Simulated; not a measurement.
# Pb3Ba2, HSE06: a self-consistent calculation at fixed positions

Program: an electronic-structure code (development build), plane waves with its own PAW datasets. The cell is a known structure type with other elements put in, at an estimated volume. It was generated, and needn't be a real material.

## Input

Lengths are in Å, energies in eV and positions fractional. Keys for the starting density, mixing and convergence are left out.

```yaml
crystal:
  lattice:
    - [-2.389177, 3.961137, 4.949314]
    - [4.778354, 0.0, 0.0]
    - [2.389177, 3.961137, -4.949314]
  atoms:
    - { symbol: Pb, position: [0.0, 0.0, 0.0] }
    - { symbol: Pb, position: [0.7032, 0.5, 0.7032] }
    - { symbol: Pb, position: [0.2968, 0.5, 0.2968] }
    - { symbol: Ba, position: [0.7245, 0.2245, 0.2755] }
    - { symbol: Ba, position: [0.2755, 0.7755, 0.7245] }
kpoints:
  mp_grid: { grid: [2, 3, 2], shift: [0, 0, 0] }
magnetization:
  spin_polarized: false
scf:
  occupations: { method: fermi_dirac }
hamiltonian:
  pseudopotentials: { kind: paw }
  xc: hse06
basis:
  ecutwfc: 420
```

## Result

The hybrid ran on the mesh above. Its free energy and density were then corrected to a 3×4×3 mesh, by adding the change that a PBE run showed between the two meshes.

- Free energy: -47641.0883 eV per cell, -9528.2177 eV per atom (its zero depends on the PAW datasets)
- Valence electrons: 62
- k-points at the start of the run: 6
- Spin: not polarised

Electrons near each atom are the smooth valence density's integral over a sphere (radii in Å: Pb 1.40, Ba 1.40). The spheres may overlap, only waves up to 11 Å⁻¹ are summed, and the values aren't ionic charges.

| Atom | Electrons |
|---|---|
| Pb 1 | 12.01 |
| Pb 2 | 12.07 |
| Pb 3 | 12.07 |
| Ba 4 | 7.37 |
| Ba 5 | 7.37 |

Long-wave Fourier components of the smooth valence density, as its integral over the cell times exp(-iG·r), in electrons:

| h k l | d, Å | Re | Im |
|---|---|---|---|
| 0 0 1 | 6.185 | 2.63 | 0.00 |
| 1 0 0 | 6.185 | 2.63 | 0.00 |
| 1 0 -1 | 4.949 | 20.5 | 0.00 |
| 0 1 0 | 4.303 | -8.38 | 0.00 |
| 1 -1 -1 | 4.303 | -8.39 | 0.00 |
| 0 1 1 | 4.092 | 4.90 | 0.00 |
| 1 -1 0 | 4.092 | 4.90 | 0.00 |
| 1 0 1 | 3.961 | 3.83 | 0.00 |
| 0 1 -1 | 3.154 | 19.4 | 0.00 |
| 1 1 0 | 3.154 | 19.4 | 0.00 |
| 1 -1 -2 | 3.154 | 19.4 | 0.00 |
| 2 -1 -1 | 3.154 | 19.4 | 0.00 |
| 0 0 2 | 3.093 | -12.0 | 0.00 |
| 2 0 0 | 3.093 | -12.0 | 0.00 |

This state isn't known to be the ground state.
